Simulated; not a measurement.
# Lu4Ag2, PBE: a self-consistent calculation at fixed positions

Program: an electronic-structure code (development build), plane waves with its own PAW datasets. The cell is a known structure type with other elements put in, at an estimated volume. It was generated, and needn't be a real material.

## Input

Lengths are in Å, energies in eV and positions fractional. Keys for the starting density, mixing and convergence are left out.

```yaml
crystal:
  lattice:
    - [0.0, 0.0, 6.043154]
    - [3.722744, -3.722744, 3.021577]
    - [3.722744, 3.722744, -3.021577]
  atoms:
    - { symbol: Lu, position: [0.6641, 0.5, 0.8282] }
    - { symbol: Lu, position: [0.1641, 0.1718, 0.5] }
    - { symbol: Lu, position: [0.3359, 0.5, 0.1718] }
    - { symbol: Lu, position: [0.8359, 0.8282, 0.5] }
    - { symbol: Ag, position: [0.25, 0.0, 0.0] }
    - { symbol: Ag, position: [0.75, 0.0, 0.0] }
kpoints:
  mp_grid: { grid: [4, 4, 4], shift: [0.0, 0.5, 0.5] }
magnetization:
  spin_polarized: false
scf:
  occupations: { method: fermi_dirac, width: 0.0112 }
  lower_state_search: "off"
hamiltonian:
  pseudopotentials: { kind: paw }
  xc: pbe
basis:
  ecutwfc: 420
```

## Result

- Free energy: -74111.4127 eV per cell, -12351.9021 eV per atom (its zero depends on the PAW datasets)
- Energy extrapolated to zero smearing: -74111.4111 eV per cell
- Valence electrons: 138
- k-points at the start of the run: 11
- Spin: not polarised

Electrons near each atom are the smooth valence density's integral over a sphere (radii in Å: Lu 1.40, Ag 1.40). The spheres may overlap, only waves up to 11 Å⁻¹ are summed, and the values aren't ionic charges.

| Atom | Electrons |
|---|---|
| Lu 1 | 22.70 |
| Lu 2 | 22.70 |
| Lu 3 | 22.70 |
| Lu 4 | 22.70 |
| Ag 5 | 18.13 |
| Ag 6 | 18.13 |

Long-wave Fourier components of the smooth valence density, as its integral over the cell times exp(-iG·r), in electrons:

| h k l | d, Å | Re | Im |
|---|---|---|---|
| 0 0 1 | 5.265 | 10.1 | 0.00 |
| 0 1 0 | 5.265 | 10.1 | 0.00 |
| 0 1 1 | 3.723 | -7.14 | 0.00 |
| 0 1 -1 | 3.723 | -7.14 | 0.00 |
| 2 1 -1 | 3.022 | 43.3 | 0.00 |
| 1 2 0 | 2.916 | -50.8 | 0.00 |
| 1 2 -1 | 2.916 | 50.8 | 0.00 |
| 1 0 1 | 2.916 | -50.8 | 0.00 |
| 1 0 -2 | 2.916 | 50.8 | 0.00 |
| 1 1 1 | 2.916 | 50.8 | 0.00 |
| 1 1 -2 | 2.916 | -50.8 | 0.00 |
| 1 -1 0 | 2.916 | 50.8 | 0.00 |
| 1 -1 -1 | 2.916 | -50.8 | 0.00 |
| 0 0 2 | 2.632 | 36.6 | 0.00 |

This state isn't known to be the ground state.
